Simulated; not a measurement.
# CrMg7S8, PBE: a self-consistent calculation at fixed positions

Program: an electronic-structure code (development build), plane waves with its own PAW datasets. The cell is a crystal's, with a point defect. It was generated, and needn't be a real material.

## Input

Lengths are in Å, energies in eV and positions fractional. Keys for the starting density, mixing and convergence are left out.

```yaml
crystal:
  lattice:
    - [0.0, 5.14929438, 5.14929438]
    - [5.14929438, 0.0, 5.14929438]
    - [5.14929438, 5.14929438, 0.0]
  atoms:
    - { symbol: Cr, position: [0.0, 0.0, 0.0], spin: 2.0 }
    - { symbol: Mg, position: [0.0, 0.0, 0.5] }
    - { symbol: Mg, position: [0.0, 0.5, 0.0] }
    - { symbol: Mg, position: [0.0, 0.5, 0.5] }
    - { symbol: Mg, position: [0.5, 0.0, 0.0] }
    - { symbol: Mg, position: [0.5, 0.0, 0.5] }
    - { symbol: Mg, position: [0.5, 0.5, 0.0] }
    - { symbol: Mg, position: [0.5, 0.5, 0.5] }
    - { symbol: S, position: [0.25, 0.25, 0.25] }
    - { symbol: S, position: [0.25, 0.25, 0.75] }
    - { symbol: S, position: [0.25, 0.75, 0.25] }
    - { symbol: S, position: [0.25, 0.75, 0.75] }
    - { symbol: S, position: [0.75, 0.25, 0.25] }
    - { symbol: S, position: [0.75, 0.25, 0.75] }
    - { symbol: S, position: [0.75, 0.75, 0.25] }
    - { symbol: S, position: [0.75, 0.75, 0.75] }
kpoints:
  mp_grid: { grid: [3, 3, 3], shift: [0.0, 0.0, 0.0] }
magnetization:
  spin_polarized: true
scf:
  occupations: { method: gaussian, width: 0.0645 }
hamiltonian:
  pseudopotentials: { kind: paw }
  xc: pbe
basis:
  ecutwfc: 420
total_charge: 2
```

## Result

- Free energy: -24096.7356 eV per cell, -1506.0460 eV per atom (its zero depends on the PAW datasets)
- Energy extrapolated to zero smearing: -24096.7260 eV per cell
- Valence electrons: 130
- k-points at the start of the run: 4
- Spin: collinear
- Total spin moment of the cell: about 2.3 μB

Electrons near each atom are the smooth valence density's integral over a sphere (radii in Å: Cr 1.40, Mg 1.40, S 1.32). The spheres may overlap, only waves up to 11 Å⁻¹ are summed, and the values aren't ionic charges. The spin moments are the program's own, from other spheres that don't overlap.

| Atom | Electrons | Spin moment, μB |
|---|---|---|
| Cr 1 | 12.81 | 2.81 |
| Mg 2 | 8.97 | 0.00 |
| Mg 3 | 8.97 | 0.00 |
| Mg 4 | 8.97 | 0.00 |
| Mg 5 | 8.97 | 0.00 |
| Mg 6 | 8.97 | 0.00 |
| Mg 7 | 8.97 | 0.00 |
| Mg 8 | 8.93 | -0.01 |
| S 9 | 5.41 | -0.08 |
| S 10 | 5.38 | -0.08 |
| S 11 | 5.38 | -0.08 |
| S 12 | 5.38 | -0.08 |
| S 13 | 5.38 | -0.08 |
| S 14 | 5.38 | -0.08 |
| S 15 | 5.38 | -0.08 |
| S 16 | 5.41 | -0.08 |

Long-wave Fourier components of the smooth valence density, as its integral over the cell times exp(-iG·r), in electrons:

| h k l | d, Å | Re | Im |
|---|---|---|---|
| 0 0 1 | 5.946 | 3.49 | 0.00 |
| 0 1 0 | 5.946 | 3.49 | 0.00 |
| 1 0 0 | 5.946 | 3.49 | 0.00 |
| 1 1 1 | 5.946 | 3.49 | 0.00 |
| 0 1 1 | 5.149 | 3.15 | 0.00 |
| 1 0 1 | 5.149 | 3.15 | 0.00 |
| 1 1 0 | 5.149 | 3.15 | 0.00 |
| 0 1 -1 | 3.641 | 2.68 | 0.00 |
| 1 0 -1 | 3.641 | 2.68 | 0.00 |
| 1 1 2 | 3.641 | 2.68 | 0.00 |
| 1 2 1 | 3.641 | 2.68 | 0.00 |
| 1 -1 0 | 3.641 | 2.68 | 0.00 |
| 2 1 1 | 3.641 | 2.68 | 0.00 |
| 0 1 2 | 3.105 | 2.32 | 0.00 |

This state isn't known to be the ground state.
